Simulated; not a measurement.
# YAs, a composed functional: a self-consistent calculation at fixed positions

Program: an electronic-structure code (development build), plane waves with its own PAW datasets. The cell matches entry 7222977 of the Crystallography Open Database, at 1.004 times its volume per atom.

## Input

Lengths are in Å, energies in eV and positions fractional. Keys for the starting density, mixing and convergence are left out.

```yaml
crystal:
  lattice:
    - [0.0, 2.909244, 2.909244]
    - [2.909244, 0.0, 2.909244]
    - [2.909244, 2.909244, 0.0]
  atoms:
    - { symbol: "Y", position: [0.5, 0.5, 0.5] }
    - { symbol: As, position: [0.0, 0.0, 0.0] }
kpoints:
  mp_grid: { grid: [3, 3, 3], shift: [0, 0, 0] }
magnetization:
  spin_polarized: false
scf:
  occupations: { method: fermi_dirac, width: 0.0127 }
hamiltonian:
  pseudopotentials: { kind: paw }
  xc:
    exchange: pbe
    correlation: pbe
    exx: { coeff: 0.382, omega: 0.114 }
basis:
  ecutwfc: 420
```

## Result

The hybrid ran on the mesh above. Its free energy and density were then corrected to a 5×5×5 mesh, by adding the change that a PBE run showed between the two meshes.

- Free energy: -8714.0183 eV per cell, -4357.0092 eV per atom (its zero depends on the PAW datasets)
- Valence electrons: 26
- k-points at the start of the run: 4
- Spin: not polarised

Electrons near each atom are the smooth valence density's integral over a sphere (radii in Å: Y 1.40, As 1.40). The spheres may overlap, only waves up to 11 Å⁻¹ are summed, and the values aren't ionic charges.

| Atom | Electrons |
|---|---|
| Y 1 | 8.71 |
| As 2 | 14.35 |

Long-wave Fourier components of the smooth valence density, as its integral over the cell times exp(-iG·r), in electrons:

| h k l | d, Å | Re | Im |
|---|---|---|---|
| 0 0 1 | 3.359 | 5.11 | 0.00 |
| 0 1 0 | 3.359 | 5.11 | 0.00 |
| 1 0 0 | 3.359 | 5.11 | 0.00 |
| 1 1 1 | 3.359 | 5.11 | 0.00 |
| 0 1 1 | 2.909 | 14.9 | 0.00 |
| 1 0 1 | 2.909 | 14.9 | 0.00 |
| 1 1 0 | 2.909 | 14.9 | 0.00 |
| 0 1 -1 | 2.057 | 10.3 | 0.00 |
| 1 0 -1 | 2.057 | 10.3 | 0.00 |
| 1 1 2 | 2.057 | 10.3 | 0.00 |
| 1 2 1 | 2.057 | 10.3 | 0.00 |
| 1 -1 0 | 2.057 | 10.3 | 0.00 |
| 2 1 1 | 2.057 | 10.3 | 0.00 |
| 0 1 2 | 1.754 | 3.97 | 0.00 |

This state isn't known to be the ground state.
